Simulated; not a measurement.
# GaHGeCa, a composed functional: a self-consistent calculation at fixed positions

Program: an electronic-structure code (development build), plane waves with its own PAW datasets. The cell is strained, with displaced atoms. It was generated, and needn't be a real material.

## Input

Lengths are in Å, energies in eV and positions fractional. Keys for the starting density, mixing and convergence are left out.

```yaml
crystal:
  lattice:
    - [2.103252, 3.629821, -0.025679]
    - [-2.086144, 3.619944, -0.030868]
    - [0.005999, -0.037749, 4.917432]
  atoms:
    - { symbol: Ga, position: [0.690141, 0.671897, 0.56027] }
    - { symbol: H, position: [0.68008, 0.681082, 0.928039] }
    - { symbol: Ge, position: [0.328523, 0.34306, 0.399587] }
    - { symbol: Ca, position: [0.019253, 0.992734, 0.998769] }
kpoints:
  mp_grid: { grid: [3, 3, 2], shift: [0, 0, 0] }
magnetization:
  spin_polarized: false
scf:
  occupations: { method: fermi_dirac, width: 0.0774 }
hamiltonian:
  pseudopotentials: { kind: paw }
  xc:
    exchange: pbe
    correlation: pbe
    exx: { coeff: 0.261, omega: 0.249 }
basis:
  ecutwfc: 420
```

## Result

The hybrid ran on the mesh above. Its free energy and density were then corrected to a 5×5×4 mesh, by adding the change that a PBE run showed between the two meshes.

- Free energy: -9914.6717 eV per cell, -2478.6679 eV per atom (its zero depends on the PAW datasets)
- Valence electrons: 38
- k-points at the start of the run: 10
- Spin: not polarised

Electrons near each atom are the smooth valence density's integral over a sphere (radii in Å: Ga 1.40, H 0.66, Ge 1.40, Ca 1.40). The spheres may overlap, only waves up to 11 Å⁻¹ are summed, and the values aren't ionic charges.

| Atom | Electrons |
|---|---|
| Ga 1 | 12.16 |
| H 2 | 0.67 |
| Ge 3 | 13.07 |
| Ca 4 | 8.36 |

Long-wave Fourier components of the smooth valence density, as its integral over the cell times exp(-iG·r), in electrons:

| h k l | d, Å | Re | Im |
|---|---|---|---|
| 0 0 1 | 4.917 | -11.6 | -2.56 |
| 1 0 0 | 3.635 | -2.79 | -0.29 |
| 1 1 0 | 3.624 | -5.70 | 0.81 |
| 0 1 0 | 3.620 | -4.61 | 0.83 |
| 1 1 -1 | 2.939 | 6.32 | -1.70 |
| 1 0 -1 | 2.931 | 20.2 | -2.42 |
| 0 1 -1 | 2.929 | 21.2 | -1.57 |
| 1 0 1 | 2.915 | 3.48 | 0.32 |
| 0 1 1 | 2.901 | 5.38 | 1.36 |
| 1 1 1 | 2.896 | 21.6 | -0.94 |
| 0 0 2 | 2.458 | 13.5 | 3.08 |
| 2 1 0 | 2.097 | 18.6 | -3.19 |
| 1 -1 0 | 2.095 | 18.9 | -0.77 |
| 1 2 0 | 2.089 | 18.8 | -2.45 |

This state isn't known to be the ground state.
